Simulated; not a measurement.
# CmO2, a composed functional: a self-consistent calculation at fixed positions

Program: an electronic-structure code (development build), plane waves with its own PAW datasets. The cell is strained, with displaced atoms. It was generated, and needn't be a real material.

## Input

Lengths are in Å, energies in eV and positions fractional. Keys for the starting density, mixing and convergence are left out.

```yaml
crystal:
  lattice:
    - [-0.015992, 2.724846, 2.708555]
    - [2.772543, -0.001018, 2.693582]
    - [2.781687, 2.719017, -0.010163]
  atoms:
    - { symbol: Cm, position: [0.017509, 0.968695, 0.986282], spin: 7.0 }
    - { symbol: O, position: [0.279095, 0.313448, 0.154589] }
    - { symbol: O, position: [0.765283, 0.713381, 0.784439] }
kpoints:
  mp_grid: { grid: [3, 3, 3], shift: [0, 0, 0] }
magnetization:
  spin_polarized: true
scf:
  occupations: { method: fermi_dirac }
hamiltonian:
  pseudopotentials: { kind: paw }
  xc: { preset: r2scan0, exx: 0.154 }
basis:
  ecutwfc: 500
```

## Result

The hybrid ran on the mesh above. Its free energy and density were then corrected to a 6×6×6 mesh, by adding the change that an r2SCAN run showed between the two meshes.

- Free energy: -17334.7972 eV per cell, -5778.2657 eV per atom (its zero depends on the PAW datasets)
- Valence electrons: 30
- k-points at the start of the run: 14
- Spin: collinear
- Total spin moment of the cell: about 6.0 μB

Electrons near each atom are the smooth valence density's integral over a sphere (radii in Å: Cm 1.40, O 0.95). The spheres may overlap, only waves up to 11 Å⁻¹ are summed, and the values aren't ionic charges. The spin moments are the program's own, from other spheres that don't overlap.

| Atom | Electrons | Spin moment, μB |
|---|---|---|
| Cm 1 | 15.41 | 5.67 |
| O 2 | 5.75 | -0.20 |
| O 3 | 5.72 | -0.22 |

Long-wave Fourier components of the smooth valence density, as the integral over the cell of the density times exp(-iG·r), in electrons:

| h k l | d, Å | Re | Im |
|---|---|---|---|
| 1 0 0 | 3.175 | 9.60 | -1.04 |
| 0 0 1 | 3.166 | 13.7 | 1.58 |
| 0 1 0 | 3.152 | 6.89 | 2.17 |
| 1 1 1 | 3.150 | 9.36 | 1.71 |
| 0 1 1 | 2.785 | -0.16 | 1.53 |
| 1 0 1 | 2.722 | 0.59 | -0.63 |
| 1 1 0 | 2.706 | 0.71 | 2.51 |
| 1 0 -1 | 1.950 | 9.99 | -2.70 |
| 1 -1 0 | 1.949 | 10.6 | -1.85 |
| 1 1 2 | 1.944 | 10.1 | 2.13 |
| 1 2 1 | 1.932 | 10.3 | 1.15 |
| 2 1 1 | 1.921 | 10.6 | -0.67 |
| 0 1 -1 | 1.918 | 9.16 | -0.64 |
| 1 -1 -1 | 1.677 | 4.00 | -1.54 |

This state isn't known to be the ground state. The atoms' spin moments are those before the correction to the finer mesh. An open f shell has many self-consistent states, and a run often ends in a higher one.
